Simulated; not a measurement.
# BaMg2Si2, r2SCAN: a self-consistent calculation at fixed positions

Program: an electronic-structure code (development build), plane waves with its own PAW datasets. The cell matches entry 7222654 of the Crystallography Open Database, at 1.022 times its volume per atom.

## Input

Lengths are in Å, energies in eV and positions fractional. Keys for the starting density, mixing and convergence are left out.

```yaml
crystal:
  lattice:
    - [0.0, 4.684505, 0.0]
    - [4.684505, 0.0, 0.0]
    - [2.342252, 2.342252, -5.586146]
  atoms:
    - { symbol: Ba, position: [0.0, 0.0, 0.0] }
    - { symbol: Mg, position: [0.75, 0.25, 0.5] }
    - { symbol: Mg, position: [0.25, 0.75, 0.5] }
    - { symbol: Si, position: [0.388, 0.388, 0.224] }
    - { symbol: Si, position: [0.612, 0.612, 0.776] }
kpoints:
  mp_grid: { grid: [4, 4, 3], shift: [0.5, 0.5, 0.5] }
magnetization:
  spin_polarized: false
scf:
  occupations: { method: fermi_dirac, width: 0.0198 }
  lower_state_search: "off"
hamiltonian:
  pseudopotentials: { kind: paw }
  xc: r2scan
basis:
  ecutwfc: 500
```

## Result

- Free energy: -11097.4399 eV per cell, -2219.4880 eV per atom (its zero depends on the PAW datasets)
- Energy extrapolated to zero smearing: -11097.4399 eV per cell
- Valence electrons: 38
- k-points at the start of the run: 16
- Spin: not polarised

Electrons near each atom are the smooth valence density's integral over a sphere (radii in Å: Ba 1.40, Mg 1.40, Si 1.40). The spheres may overlap, only waves up to 11 Å⁻¹ are summed, and the values aren't ionic charges.

| Atom | Electrons |
|---|---|
| Ba 1 | 7.39 |
| Mg 2 | 8.93 |
| Mg 3 | 8.93 |
| Si 4 | 3.24 |
| Si 5 | 3.24 |

Long-wave Fourier components of the smooth valence density, as its integral over the cell times exp(-iG·r), in electrons:

| h k l | d, Å | Re | Im |
|---|---|---|---|
| 0 0 1 | 5.586 | -9.62 | 0.00 |
| 0 1 0 | 4.320 | 2.16 | 0.00 |
| 0 1 1 | 4.320 | 2.15 | 0.00 |
| 1 0 0 | 4.320 | 2.16 | 0.00 |
| 1 0 1 | 4.320 | 2.15 | 0.00 |
| 1 1 1 | 3.312 | -8.06 | 0.00 |
| 1 -1 0 | 3.312 | -8.05 | 0.00 |
| 0 1 2 | 2.915 | 4.45 | 0.00 |
| 0 1 -1 | 2.915 | 4.45 | 0.00 |
| 1 0 2 | 2.915 | 4.45 | 0.00 |
| 1 0 -1 | 2.915 | 4.45 | 0.00 |
| 1 1 0 | 2.849 | 17.2 | 0.00 |
| 1 1 2 | 2.849 | 17.2 | 0.00 |
| 1 -1 1 | 2.849 | 17.2 | 0.00 |

This state isn't known to be the ground state.
